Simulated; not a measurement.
# Rh4Se8, PBE: a self-consistent calculation at fixed positions

Program: an electronic-structure code (development build), plane waves with its own PAW datasets. The cell is strained, with displaced atoms. It was generated, and needn't be a real material.

## Input

Lengths are in Å, energies in eV and positions fractional. Keys for the starting density, mixing and convergence are left out.

```yaml
crystal:
  lattice:
    - [6.07071, -0.077076, 0.219745]
    - [-0.077076, 5.848537, 0.008692]
    - [0.219745, 0.008692, 5.987845]
  atoms:
    - { symbol: Rh, position: [0.026373, 0.015813, 0.95578] }
    - { symbol: Rh, position: [0.490452, 0.978346, 0.513452] }
    - { symbol: Rh, position: [0.484718, 0.537147, 0.992571] }
    - { symbol: Rh, position: [0.968376, 0.497735, 0.526027] }
    - { symbol: Se, position: [0.368325, 0.379811, 0.373558] }
    - { symbol: Se, position: [0.12375, 0.618235, 0.861507] }
    - { symbol: Se, position: [0.886581, 0.141341, 0.637778] }
    - { symbol: Se, position: [0.612828, 0.894981, 0.077744] }
    - { symbol: Se, position: [0.637126, 0.629503, 0.637931] }
    - { symbol: Se, position: [0.885254, 0.409321, 0.120544] }
    - { symbol: Se, position: [0.112845, 0.866885, 0.388352] }
    - { symbol: Se, position: [0.390297, 0.092905, 0.856063] }
kpoints:
  mp_grid: { grid: [3, 3, 3], shift: [0.5, 0.5, 0.0] }
magnetization:
  spin_polarized: false
scf:
  occupations: { method: fermi_dirac }
  lower_state_search: "off"
hamiltonian:
  pseudopotentials: { kind: paw }
  xc: pbe
basis:
  ecutwfc: 420
```

## Result

- Free energy: -69365.4985 eV per cell, -5780.4582 eV per atom (its zero depends on the PAW datasets)
- Energy extrapolated to zero smearing: -69365.3786 eV per cell
- Valence electrons: 196
- k-points at the start of the run: 14
- Spin: not polarised

Electrons near each atom are the smooth valence density's integral over a sphere (radii in Å: Rh 1.40, Se 1.40). The spheres may overlap, only waves up to 11 Å⁻¹ are summed, and the values aren't ionic charges.

| Atom | Electrons |
|---|---|
| Rh 1 | 16.58 |
| Rh 2 | 16.52 |
| Rh 3 | 16.57 |
| Rh 4 | 16.87 |
| Se 5 | 15.00 |
| Se 6 | 15.32 |
| Se 7 | 15.45 |
| Se 8 | 15.31 |
| Se 9 | 15.48 |
| Se 10 | 15.05 |
| Se 11 | 15.07 |
| Se 12 | 15.58 |

Long-wave Fourier components of the smooth valence density, as its integral over the cell times exp(-iG·r), in electrons:

| h k l | d, Å | Re | Im |
|---|---|---|---|
| 1 0 0 | 6.057 | 1.27 | -1.91 |
| 0 0 1 | 5.976 | 1.23 | 16.4 |
| 0 1 0 | 5.847 | -0.77 | 6.68 |
| 1 0 1 | 4.418 | -7.06 | 0.88 |
| 1 -1 0 | 4.263 | -6.70 | 1.12 |
| 0 1 1 | 4.188 | 0.14 | 9.05 |
| 0 1 -1 | 4.170 | 3.57 | -3.77 |
| 1 1 0 | 4.153 | -5.83 | -11.4 |
| 1 0 -1 | 4.107 | -1.58 | -3.21 |
| 1 -1 1 | 3.552 | 7.80 | 6.19 |
| 1 1 1 | 3.498 | 16.1 | -1.89 |
| 1 -1 -1 | 3.394 | 12.2 | 9.19 |
| 1 1 -1 | 3.329 | 3.90 | -0.64 |
| 2 0 0 | 3.029 | 47.5 | 4.01 |

This state isn't known to be the ground state.
